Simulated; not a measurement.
# Sn4Lu4Pd4, a composed functional: a self-consistent calculation at fixed positions

Program: an electronic-structure code (development build), plane waves with its own PAW datasets. The cell is a crystal's, with a point defect. It was generated, and needn't be a real material.

## Input

Lengths are in Å, energies in eV and positions fractional. Keys for the starting density, mixing and convergence are left out.

```yaml
crystal:
  lattice:
    - [7.040121, 0.029819, -0.032199]
    - [0.018873, 4.602184, 0.01558]
    - [-0.034924, 0.0267, 7.489263]
  atoms:
    - { symbol: Sn, position: [0.294696, 0.246383, 0.411111] }
    - { symbol: Lu, position: [0.202864, 0.728226, 0.910775] }
    - { symbol: Sn, position: [0.797271, 0.270668, 0.106093] }
    - { symbol: Sn, position: [0.703856, 0.744555, 0.602567] }
    - { symbol: Pd, position: [0.198075, 0.26136, 0.097651] }
    - { symbol: Pd, position: [0.301745, 0.747016, 0.588524] }
    - { symbol: Pd, position: [0.69941, 0.242384, 0.406934] }
    - { symbol: Pd, position: [0.812445, 0.781366, 0.912225] }
    - { symbol: Lu, position: [0.998029, 0.241812, 0.699824] }
    - { symbol: Lu, position: [0.509257, 0.744539, 0.201293] }
    - { symbol: Lu, position: [0.495065, 0.260874, 0.80707] }
    - { symbol: Sn, position: [0.992529, 0.756037, 0.304852] }
kpoints:
  mp_grid: { grid: [3, 4, 3], shift: [0.5, 0.5, 0.5] }
magnetization:
  spin_polarized: false
scf:
  occupations: { method: fermi_dirac }
  lower_state_search: "off"
hamiltonian:
  pseudopotentials: { kind: paw }
  xc: { exchange: { rpbe: 0.49, slater: 0.51 }, correlation: pbe }
basis:
  ecutwfc: 420
```

## Result

- Free energy: -109544.7351 eV per cell, -9128.7279 eV per atom (its zero depends on the PAW datasets)
- Energy extrapolated to zero smearing: -109544.6126 eV per cell
- Valence electrons: 228
- k-points at the start of the run: 18
- Spin: not polarised

Electrons near each atom are the smooth valence density's integral over a sphere (radii in Å: Sn 1.40, Lu 1.40, Pd 1.40). The spheres may overlap, only waves up to 11 Å⁻¹ are summed, and the values aren't ionic charges.

| Atom | Electrons |
|---|---|
| Sn 1 | 12.56 |
| Lu 2 | 23.28 |
| Sn 3 | 12.59 |
| Sn 4 | 12.52 |
| Pd 5 | 17.54 |
| Pd 6 | 17.49 |
| Pd 7 | 17.54 |
| Pd 8 | 17.52 |
| Lu 9 | 22.89 |
| Lu 10 | 22.86 |
| Lu 11 | 22.88 |
| Sn 12 | 12.20 |

Long-wave Fourier components of the smooth valence density, as its integral over the cell times exp(-iG·r), in electrons:

| h k l | d, Å | Re | Im |
|---|---|---|---|
| 0 0 1 | 7.489 | 12.3 | 14.0 |
| 1 0 0 | 7.040 | -6.00 | -8.98 |
| 1 0 -1 | 5.153 | -1.45 | -19.6 |
| 1 0 1 | 5.106 | 13.3 | 3.35 |
| 0 1 0 | 4.602 | -2.76 | -0.35 |
| 0 1 1 | 3.933 | 3.99 | 11.6 |
| 0 1 -1 | 3.909 | -10.3 | 10.5 |
| 1 1 0 | 3.867 | 10.5 | -1.12 |
| 1 -1 0 | 3.837 | -4.73 | 11.3 |
| 0 0 2 | 3.744 | -13.7 | 3.46 |
| 2 0 0 | 3.520 | -14.2 | -3.69 |
| 1 1 1 | 3.437 | -18.1 | 17.4 |
| 1 1 -1 | 3.435 | 8.49 | 3.48 |
| 1 -1 -1 | 3.430 | -3.50 | -0.10 |

This state isn't known to be the ground state.
